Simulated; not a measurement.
# CoF3Na, r2SCAN: a self-consistent calculation at fixed positions

Program: an electronic-structure code (development build), plane waves with its own PAW datasets. The cell is a known structure type with other elements put in, at an estimated volume. It was generated, and needn't be a real material.

## Input

Lengths are in Å, energies in eV and positions fractional. Keys for the starting density, mixing and convergence are left out.

```yaml
crystal:
  lattice:
    - [4.19552859, 0.0, 0.0]
    - [0.0, 4.19552859, 0.0]
    - [0.0, 0.0, 4.19552859]
  atoms:
    - { symbol: Co, position: [0.0, 0.0, 0.0], spin: 3.0 }
    - { symbol: F, position: [0.5, 0.0, 0.0] }
    - { symbol: F, position: [0.0, 0.5, 0.0] }
    - { symbol: F, position: [0.0, 0.0, 0.5] }
    - { symbol: Na, position: [0.5, 0.5, 0.5] }
kpoints:
  mp_grid: { grid: [4, 4, 4], shift: [0.0, 0.0, 0.0] }
magnetization:
  spin_polarized: true
scf:
  occupations: { method: fermi_dirac, width: 0.0316 }
hamiltonian:
  pseudopotentials: { kind: paw }
  xc: r2scan
basis:
  ecutwfc: 500
```

## Result

- Free energy: -9052.7117 eV per cell, -1810.5423 eV per atom (its zero depends on the PAW datasets)
- Energy extrapolated to zero smearing: -9052.7117 eV per cell
- Valence electrons: 47
- k-points at the start of the run: 36 (the crystal's symmetry wasn't imposed)
- Spin: collinear
- Total spin moment of the cell: about 3.0 μB

Electrons near each atom are the smooth valence density's integral over a sphere (radii in Å: Co 1.39, F 0.96, Na 1.40). The spheres may overlap, only waves up to 11 Å⁻¹ are summed, and the values aren't ionic charges. The spin moments are the program's own, from other spheres that don't overlap.

| Atom | Electrons | Spin moment, μB |
|---|---|---|
| Co 1 | 16.10 | 2.66 |
| F 2 | 6.72 | 0.06 |
| F 3 | 6.72 | 0.06 |
| F 4 | 6.72 | 0.06 |
| Na 5 | 7.99 | 0.00 |

Long-wave Fourier components of the smooth valence density, as the integral over the cell of the density times exp(-iG·r), in electrons:

| h k l | d, Å | Re | Im |
|---|---|---|---|
| 0 0 1 | 4.196 | 13.0 | 0.00 |
| 0 1 0 | 4.196 | 13.0 | 0.00 |
| 1 0 0 | 4.196 | 13.0 | 0.00 |
| 0 1 1 | 2.967 | 13.4 | 0.00 |
| 0 1 -1 | 2.967 | 13.4 | 0.00 |
| 1 0 1 | 2.967 | 13.4 | 0.00 |
| 1 0 -1 | 2.967 | 13.4 | 0.00 |
| 1 1 0 | 2.967 | 13.4 | 0.00 |
| 1 -1 0 | 2.967 | 13.4 | 0.00 |
| 1 1 1 | 2.422 | -9.35 | 0.00 |
| 1 1 -1 | 2.422 | -9.38 | 0.00 |
| 1 -1 1 | 2.422 | -9.38 | 0.00 |
| 1 -1 -1 | 2.422 | -9.38 | 0.00 |
| 0 0 2 | 2.098 | 28.2 | 0.00 |

This state isn't known to be the ground state.
